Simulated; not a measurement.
# Tb2O4, PBE +U: a self-consistent calculation at fixed positions

Program: an electronic-structure code (development build), plane waves with its own PAW datasets. The cell is a known structure type with other elements put in, at an estimated volume. It was generated, and needn't be a real material.

## Input

Lengths are in Å, energies in eV and positions fractional. Keys for the starting density, mixing and convergence are left out.

```yaml
crystal:
  lattice:
    - [2.55989738, 2.55989738, 0.0]
    - [-2.55989738, 2.55989738, 0.0]
    - [0.0, 0.0, 5.11979476]
  atoms:
    - { symbol: Tb, position: [0.0, 0.0, 0.0], spin: 7.0 }
    - { symbol: Tb, position: [0.5, 0.5, 0.5], spin: -7.0 }
    - { symbol: O, position: [0.5, 0.0, 0.25] }
    - { symbol: O, position: [0.0, 0.5, 0.75] }
    - { symbol: O, position: [0.5, 0.0, 0.75] }
    - { symbol: O, position: [0.0, 0.5, 0.25] }
kpoints:
  mp_grid: { grid: [5, 5, 4], shift: [0.0, 0.0, 0.0] }
magnetization:
  spin_polarized: true
scf:
  occupations: { method: fermi_dirac }
hamiltonian:
  pseudopotentials: { kind: paw }
  xc: pbe
  hubbard:
    projectors: all-electron-ortho-atomic
    sites: [{ species: Tb, l: f, u_eff: 2.01 }]
basis:
  ecutwfc: 420
```

## Result

- Free energy: -22163.6558 eV per cell, -3693.9426 eV per atom (its zero depends on the PAW datasets)
- Energy extrapolated to zero smearing: -22163.6497 eV per cell
- Valence electrons: 62
- k-points at the start of the run: 18
- Spin: collinear
- Total spin moment of the cell: about 0.0 μB

Electrons near each atom are the smooth valence density's integral over a sphere (radii in Å: Tb 1.40, O 0.95). The spheres may overlap, only waves up to 11 Å⁻¹ are summed, and the values aren't ionic charges. The spin moments are the program's own, from other spheres that don't overlap.

| Atom | Electrons | Spin moment, μB |
|---|---|---|
| Tb 1 | 17.10 | 6.32 |
| Tb 2 | 17.10 | -6.32 |
| O 3 | 5.77 | 0.00 |
| O 4 | 5.77 | 0.00 |
| O 5 | 5.77 | 0.00 |
| O 6 | 5.77 | 0.00 |

Long-wave Fourier components of the smooth valence density, as its integral over the cell times exp(-iG·r), in electrons:

| h k l | d, Å | Re | Im |
|---|---|---|---|
| 0 1 1 | 2.956 | 22.6 | 0.00 |
| 0 1 -1 | 2.956 | 22.6 | 0.00 |
| 1 0 1 | 2.956 | 22.6 | 0.00 |
| 1 0 -1 | 2.956 | 22.6 | 0.00 |
| 0 0 2 | 2.560 | 3.68 | 0.00 |
| 1 1 0 | 2.560 | 3.69 | 0.00 |
| 1 -1 0 | 2.560 | 3.69 | 0.00 |
| 0 2 0 | 1.810 | 23.3 | 0.00 |
| 1 1 2 | 1.810 | 23.3 | 0.00 |
| 1 1 -2 | 1.810 | 23.3 | 0.00 |
| 1 -1 2 | 1.810 | 23.3 | 0.00 |
| 1 -1 -2 | 1.810 | 23.3 | 0.00 |
| 2 0 0 | 1.810 | 23.3 | 0.00 |
| 0 1 3 | 1.544 | 9.51 | 0.00 |

This state isn't known to be the ground state. An open f shell has many self-consistent states, and a run often ends in a higher one.
